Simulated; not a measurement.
# Si6Ag4Li6, PBE: a self-consistent calculation at fixed positions

Program: an electronic-structure code (development build), plane waves with its own PAW datasets. The cell is strained, with displaced atoms. It was generated, and needn't be a real material.

## Input

Lengths are in Å, energies in eV and positions fractional. Keys for the starting density, mixing and convergence are left out.

```yaml
crystal:
  lattice:
    - [5.941594, 0.015026, 0.005909]
    - [0.015026, 5.992141, 0.036749]
    - [0.006015, 0.03741, 6.177983]
  atoms:
    - { symbol: Si, position: [0.271786, 0.220774, 0.223611] }
    - { symbol: Si, position: [0.243355, 0.263834, 0.744612] }
    - { symbol: Si, position: [0.728, 0.755297, 0.783817] }
    - { symbol: Si, position: [0.775454, 0.802164, 0.246212] }
    - { symbol: Ag, position: [0.938803, 0.031723, 0.054838] }
    - { symbol: Ag, position: [0.503812, 0.97512, 0.514722] }
    - { symbol: Ag, position: [0.579936, 0.503244, 0.955542] }
    - { symbol: Ag, position: [0.026715, 0.47547, 0.504405] }
    - { symbol: Li, position: [0.02422, 0.046934, 0.507498] }
    - { symbol: Li, position: [0.503895, 0.026587, 0.996183] }
    - { symbol: Li, position: [0.504669, 0.529564, 0.507861] }
    - { symbol: Li, position: [0.031033, 0.555395, 0.036986] }
    - { symbol: Si, position: [0.271981, 0.77564, 0.272412] }
    - { symbol: Si, position: [0.743296, 0.254628, 0.788045] }
    - { symbol: Li, position: [0.720016, 0.257363, 0.229328] }
    - { symbol: Li, position: [0.270276, 0.760458, 0.769817] }
kpoints:
  mp_grid: { grid: [3, 3, 3], shift: [0.5, 0.5, 0.0] }
magnetization:
  spin_polarized: false
scf:
  occupations: { method: fermi_dirac }
  lower_state_search: "off"
hamiltonian:
  pseudopotentials: { kind: paw }
  xc: pbe
basis:
  ecutwfc: 420
```

## Result

- Free energy: -35399.3954 eV per cell, -2212.4622 eV per atom (its zero depends on the PAW datasets)
- Energy extrapolated to zero smearing: -35399.3227 eV per cell
- Valence electrons: 118
- k-points at the start of the run: 14
- Spin: not polarised

Electrons near each atom are the smooth valence density's integral over a sphere (radii in Å: Si 1.40, Ag 1.40, Li 1.40). The spheres may overlap, only waves up to 11 Å⁻¹ are summed, and the values aren't ionic charges.

| Atom | Electrons |
|---|---|
| Si 1 | 3.33 |
| Si 2 | 3.35 |
| Si 3 | 3.94 |
| Si 4 | 3.87 |
| Ag 5 | 18.70 |
| Ag 6 | 18.44 |
| Ag 7 | 18.79 |
| Ag 8 | 18.27 |
| Li 9 | 3.16 |
| Li 10 | 3.46 |
| Li 11 | 3.04 |
| Li 12 | 3.06 |
| Si 13 | 3.37 |
| Si 14 | 3.92 |
| Li 15 | 3.42 |
| Li 16 | 2.94 |

Long-wave Fourier components of the smooth valence density, as its integral over the cell times exp(-iG·r), in electrons:

| h k l | d, Å | Re | Im |
|---|---|---|---|
| 0 0 1 | 6.178 | 0.35 | 0.60 |
| 0 1 0 | 5.992 | 1.48 | -2.93 |
| 1 0 0 | 5.941 | -0.97 | 11.3 |
| 0 1 1 | 4.327 | -1.56 | -11.8 |
| 1 0 1 | 4.286 | 0.43 | 5.68 |
| 1 0 -1 | 4.278 | 0.14 | 25.7 |
| 0 1 -1 | 4.275 | 1.17 | 6.55 |
| 1 1 0 | 4.230 | -1.81 | -6.40 |
| 1 -1 0 | 4.208 | -3.72 | 8.63 |
| 1 1 1 | 3.506 | 48.9 | -2.35 |
| 1 -1 -1 | 3.490 | 38.6 | -5.75 |
| 1 1 -1 | 3.474 | 40.2 | 2.77 |
| 1 -1 1 | 3.466 | 43.9 | -8.66 |
| 0 0 2 | 3.089 | 43.3 | -4.87 |

This state isn't known to be the ground state.
